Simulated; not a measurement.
# Zr3GeO8, PBE: a self-consistent calculation at fixed positions

Program: an electronic-structure code (development build), plane waves with its own PAW datasets. The cell is strained, with displaced atoms. It was generated, and needn't be a real material.

## Input

Lengths are in Å, energies in eV and positions fractional. Keys for the starting density, mixing and convergence are left out.

```yaml
crystal:
  lattice:
    - [0.120425, 4.988042, 0.113575]
    - [5.203132, 0.120425, 0.051146]
    - [2.608374, 2.435644, -5.254288]
  atoms:
    - { symbol: Zr, position: [0.466262, 0.54075, 0.967468] }
    - { symbol: Zr, position: [0.730652, 0.285887, 0.451454] }
    - { symbol: Zr, position: [0.230581, 0.771989, 0.460767] }
    - { symbol: Ge, position: [0.969903, 0.986187, 0.984641] }
    - { symbol: O, position: [0.554891, 0.589577, 0.303312] }
    - { symbol: O, position: [0.42481, 0.863981, 0.671928] }
    - { symbol: O, position: [0.086675, 0.165435, 0.326946] }
    - { symbol: O, position: [0.809366, 0.462208, 0.662417] }
    - { symbol: O, position: [0.292697, 0.286293, 0.813687] }
    - { symbol: O, position: [0.725376, 0.127762, 0.157062] }
    - { symbol: O, position: [0.837086, 0.887413, 0.830532] }
    - { symbol: O, position: [0.163978, 0.704758, 0.140557] }
kpoints:
  mp_grid: { grid: [4, 4, 4], shift: [0.5, 0.5, 0.5] }
magnetization:
  spin_polarized: false
scf:
  occupations: { method: fermi_dirac }
  lower_state_search: "off"
hamiltonian:
  pseudopotentials: { kind: paw }
  xc: pbe
basis:
  ecutwfc: 420
```

## Result

- Free energy: -21397.9272 eV per cell, -1783.1606 eV per atom (its zero depends on the PAW datasets)
- Energy extrapolated to zero smearing: -21397.9272 eV per cell
- Valence electrons: 98
- k-points at the start of the run: 32
- Spin: not polarised

Electrons near each atom are the smooth valence density's integral over a sphere (radii in Å: Zr 1.40, Ge 1.40, O 0.95). The spheres may overlap, only waves up to 11 Å⁻¹ are summed, and the values aren't ionic charges.

| Atom | Electrons |
|---|---|
| Zr 1 | 10.29 |
| Zr 2 | 10.80 |
| Zr 3 | 10.09 |
| Ge 4 | 15.13 |
| O 5 | 5.90 |
| O 6 | 5.77 |
| O 7 | 5.85 |
| O 8 | 5.72 |
| O 9 | 5.65 |
| O 10 | 5.82 |
| O 11 | 5.89 |
| O 12 | 5.86 |

Long-wave Fourier components of the smooth valence density, as the integral over the cell of the density times exp(-iG·r), in electrons:

| h k l | d, Å | Re | Im |
|---|---|---|---|
| 0 0 1 | 5.332 | 4.75 | -1.27 |
| 0 1 0 | 4.706 | 4.13 | 3.72 |
| 0 1 1 | 4.639 | 5.70 | 4.30 |
| 1 0 0 | 4.591 | 3.05 | 2.21 |
| 1 0 1 | 4.438 | 5.41 | -2.72 |
| 1 1 1 | 3.683 | 4.52 | 3.92 |
| 1 -1 0 | 3.515 | 5.84 | 4.26 |
| 1 1 0 | 3.097 | 29.5 | -1.97 |
| 1 1 2 | 2.968 | 23.7 | 9.84 |
| 1 -1 -1 | 2.961 | 20.7 | 2.30 |
| 0 1 -1 | 2.959 | 9.57 | 1.90 |
| 1 0 -1 | 2.956 | 6.68 | 2.13 |
| 1 -1 1 | 2.910 | 26.7 | 13.4 |
| 0 1 2 | 2.909 | 8.93 | 4.07 |

This state isn't known to be the ground state.
